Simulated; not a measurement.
# CdGa2Se4, a composed functional: a self-consistent calculation at fixed positions

Program: an electronic-structure code (development build), plane waves with its own PAW datasets. The cell is a known structure type with other elements put in, at an estimated volume, with no exact symmetry. It was generated, and needn't be a real material.

## Input

Lengths are in Å, energies in eV and positions fractional. Keys for the starting density, mixing and convergence are left out.

```yaml
crystal:
  lattice:
    - [-0.05042104, 5.69839775, 0.08936035]
    - [5.81306243, -0.05042104, -0.04959726]
    - [2.9293878, 2.7373853, -5.66671791]
  atoms:
    - { symbol: Cd, position: [0.998644, 0.015625, 0.009262] }
    - { symbol: Ga, position: [0.75057, 0.247071, 0.51082] }
    - { symbol: Ga, position: [0.486656, 0.498329, 0.014281] }
    - { symbol: Se, position: [0.389954, 0.412173, 0.72312] }
    - { symbol: Se, position: [0.582936, 0.133297, 0.284038] }
    - { symbol: Se, position: [0.881796, 0.884252, 0.687809] }
    - { symbol: Se, position: [0.134271, 0.610529, 0.271734] }
kpoints:
  mp_grid: { grid: [2, 2, 2], shift: [0, 0, 0] }
magnetization:
  spin_polarized: false
scf:
  occupations: { method: fermi_dirac }
hamiltonian:
  pseudopotentials: { kind: paw }
  xc: { preset: r2scan0, exx: 0.097 }
basis:
  ecutwfc: 500
```

## Result

The hybrid ran on the mesh above. Its free energy and density were then corrected to a 4×4×3 mesh, by adding the change that an r2SCAN run showed between the two meshes.

- Free energy: -37763.9185 eV per cell, -5394.8455 eV per atom (its zero depends on the PAW datasets)
- Valence electrons: 110
- k-points at the start of the run: 8
- Spin: not polarised

Electrons near each atom are the smooth valence density's integral over a sphere (radii in Å: Cd 1.40, Ga 1.40, Se 1.40). The spheres may overlap, only waves up to 11 Å⁻¹ are summed, and the values aren't ionic charges.

| Atom | Electrons |
|---|---|
| Cd 1 | 18.62 |
| Ga 2 | 12.17 |
| Ga 3 | 11.96 |
| Se 4 | 15.06 |
| Se 5 | 15.10 |
| Se 6 | 15.09 |
| Se 7 | 15.08 |

Long-wave Fourier components of the smooth valence density, as its integral over the cell times exp(-iG·r), in electrons:

| h k l | d, Å | Re | Im |
|---|---|---|---|
| 0 0 1 | 5.684 | 4.71 | -2.05 |
| 0 1 1 | 5.210 | 1.25 | 7.43 |
| 1 0 0 | 5.156 | 2.80 | 7.36 |
| 0 1 0 | 5.140 | 3.31 | -12.3 |
| 1 0 1 | 5.031 | 0.91 | -12.4 |
| 1 -1 0 | 4.103 | 16.3 | 2.56 |
| 1 1 1 | 4.034 | 16.1 | -4.69 |
| 1 -1 -1 | 3.382 | 34.4 | -40.2 |
| 1 1 0 | 3.305 | 35.2 | 45.2 |
| 1 -1 1 | 3.275 | 27.0 | 43.8 |
| 1 1 2 | 3.274 | 34.8 | -47.8 |
| 1 0 -1 | 3.200 | 7.62 | -12.9 |
| 0 1 2 | 3.199 | 12.9 | -11.6 |
| 0 1 -1 | 3.150 | 4.00 | 6.94 |

This state isn't known to be the ground state.
